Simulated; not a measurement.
# BaF6Cr, r2SCAN +U: a self-consistent calculation at fixed positions

Program: an electronic-structure code (development build), plane waves with its own PAW datasets. The cell is strained, with displaced atoms. It was generated, and needn't be a real material.

## Input

Lengths are in Å, energies in eV and positions fractional. Keys for the starting density, mixing and convergence are left out.

```yaml
crystal:
  lattice:
    - [3.81386, 2.0589, 2.287945]
    - [-3.730953, 1.90141, 2.300297]
    - [-0.094937, -4.125272, 2.440805]
  atoms:
    - { symbol: Ba, position: [0.508771, 0.49801, 0.491319] }
    - { symbol: F, position: [0.251702, 0.883339, 0.250687] }
    - { symbol: F, position: [0.258465, 0.248632, 0.894881] }
    - { symbol: F, position: [0.897921, 0.262332, 0.241283] }
    - { symbol: F, position: [0.731086, 0.115471, 0.747437] }
    - { symbol: F, position: [0.09862, 0.747591, 0.729652] }
    - { symbol: F, position: [0.72146, 0.766326, 0.099507] }
    - { symbol: Cr, position: [0.980613, 0.008568, 0.979863] }
kpoints:
  mp_grid: { grid: [4, 4, 4], shift: [0.5, 0.0, 0.5] }
magnetization:
  spin_polarized: true
scf:
  occupations: { method: fermi_dirac, width: 0.0269 }
hamiltonian:
  pseudopotentials: { kind: paw }
  xc: r2scan
  hubbard: { projectors: atomic, sites: [{ species: Cr, l: d, u_eff: 3.88 }] }
basis:
  ecutwfc: 500
```

## Result

- Free energy: -14210.7833 eV per cell, -1776.3479 eV per atom (its zero depends on the PAW datasets)
- Energy extrapolated to zero smearing: -14210.7833 eV per cell
- Valence electrons: 66
- k-points at the start of the run: 32
- Spin: collinear
- Total spin moment of the cell: about 2.0 μB

Electrons near each atom are the smooth valence density's integral over a sphere (radii in Å: Ba 1.40, F 0.96, Cr 1.40). The spheres may overlap, only waves up to 11 Å⁻¹ are summed, and the values aren't ionic charges. The spin moments are the program's own, from other spheres that don't overlap.

| Atom | Electrons | Spin moment, μB |
|---|---|---|
| Ba 1 | 7.30 | 0.00 |
| F 2 | 6.73 | -0.03 |
| F 3 | 6.81 | -0.02 |
| F 4 | 6.77 | 0.02 |
| F 5 | 6.80 | -0.01 |
| F 6 | 6.74 | 0.01 |
| F 7 | 6.81 | -0.01 |
| Cr 8 | 15.90 | 1.57 |

Eigenvalues of the Hubbard occupation matrices (spin up; spin down):

- Cr 8 3d: 0.42 0.49 0.55 0.97 0.98; 0.22 0.25 0.31 0.44 0.49

Long-wave Fourier components of the smooth valence density, as its integral over the cell times exp(-iG·r), in electrons:

| h k l | d, Å | Re | Im |
|---|---|---|---|
| 1 0 0 | 4.723 | 13.2 | 1.60 |
| 0 0 1 | 4.716 | 14.7 | 1.16 |
| 0 1 0 | 4.634 | 14.8 | -0.58 |
| 1 -1 0 | 3.770 | 10.4 | 1.96 |
| 1 0 -1 | 3.644 | 11.0 | 0.24 |
| 0 1 -1 | 3.515 | 11.4 | -2.93 |
| 0 1 1 | 3.129 | 16.3 | 0.08 |
| 1 0 1 | 3.097 | 13.3 | 2.71 |
| 1 -1 -1 | 2.995 | 12.5 | 2.30 |
| 1 1 0 | 2.982 | 14.3 | 0.54 |
| 1 -1 1 | 2.896 | 15.9 | 4.71 |
| 1 1 -1 | 2.749 | 14.3 | -0.73 |
| 2 0 0 | 2.361 | -6.05 | -0.43 |
| 0 0 2 | 2.358 | -6.63 | 0.40 |

This state isn't known to be the ground state.
